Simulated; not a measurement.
# La4Sb4Au4, PBE: a self-consistent calculation at fixed positions

Program: an electronic-structure code (development build), plane waves with its own PAW datasets. The cell is strained, with displaced atoms. It was generated, and needn't be a real material.

## Input

Lengths are in Å, energies in eV and positions fractional. Keys for the starting density, mixing and convergence are left out.

```yaml
crystal:
  lattice:
    - [2.295654, 4.089925, 0.008918]
    - [-2.307692, 4.096869, 0.071449]
    - [-0.226907, 0.168373, 17.47155]
  atoms:
    - { symbol: La, position: [0.999703, 0.984097, 0.005124] }
    - { symbol: La, position: [0.927724, 0.019497, 0.495018] }
    - { symbol: Sb, position: [0.279002, 0.340105, 0.10494] }
    - { symbol: Sb, position: [0.653473, 0.676838, 0.608458] }
    - { symbol: Sb, position: [0.350585, 0.30049, 0.384266] }
    - { symbol: Sb, position: [0.684275, 0.681555, 0.885334] }
    - { symbol: Au, position: [0.327185, 0.363236, 0.660229] }
    - { symbol: Au, position: [0.692688, 0.641415, 0.159656] }
    - { symbol: Au, position: [0.344197, 0.336573, 0.836998] }
    - { symbol: Au, position: [0.644269, 0.685993, 0.331319] }
    - { symbol: La, position: [0.998486, 0.025321, 0.242191] }
    - { symbol: La, position: [0.036317, 0.01448, 0.747508] }
kpoints:
  mp_grid: { grid: [5, 5, 1], shift: [0.0, 0.0, 0.0] }
magnetization:
  spin_polarized: false
scf:
  occupations: { method: fermi_dirac }
  lower_state_search: "off"
hamiltonian:
  pseudopotentials: { kind: paw }
  xc: pbe
basis:
  ecutwfc: 420
```

## Result

- Free energy: -103546.4143 eV per cell, -8628.8679 eV per atom (its zero depends on the PAW datasets)
- Energy extrapolated to zero smearing: -103546.3917 eV per cell
- Valence electrons: 180
- k-points at the start of the run: 13
- Spin: not polarised

Electrons near each atom are the smooth valence density's integral over a sphere (radii in Å: La 1.40, Sb 1.40, Au 1.40). The spheres may overlap, only waves up to 11 Å⁻¹ are summed, and the values aren't ionic charges.

| Atom | Electrons |
|---|---|
| La 1 | 8.17 |
| La 2 | 8.17 |
| Sb 3 | 13.29 |
| Sb 4 | 13.19 |
| Sb 5 | 13.22 |
| Sb 6 | 13.18 |
| Au 7 | 17.91 |
| Au 8 | 17.98 |
| Au 9 | 17.91 |
| Au 10 | 17.91 |
| La 11 | 8.25 |
| La 12 | 8.21 |

Long-wave Fourier components of the smooth valence density, as its integral over the cell times exp(-iG·r), in electrons:

| h k l | d, Å | Re | Im |
|---|---|---|---|
| 0 0 1 | 17.464 | 1.25 | -0.77 |
| 0 0 2 | 8.732 | -23.0 | -1.94 |
| 0 0 3 | 5.822 | 0.23 | -0.22 |
| 0 0 4 | 4.366 | -51.2 | -5.40 |
| 1 1 0 | 4.093 | -29.5 | -0.20 |
| 0 1 0 | 4.016 | -26.7 | -0.33 |
| 1 0 0 | 4.007 | -24.8 | 0.85 |
| 1 1 1 | 4.002 | -24.3 | 1.22 |
| 1 1 -1 | 3.968 | 17.7 | -4.61 |
| 0 1 1 | 3.942 | 12.4 | -1.68 |
| 1 0 -1 | 3.917 | -12.2 | 0.68 |
| 1 0 1 | 3.894 | 25.3 | -3.89 |
| 0 1 -1 | 3.886 | -17.3 | 2.76 |
| 1 1 2 | 3.734 | 3.55 | 3.54 |

This state isn't known to be the ground state.
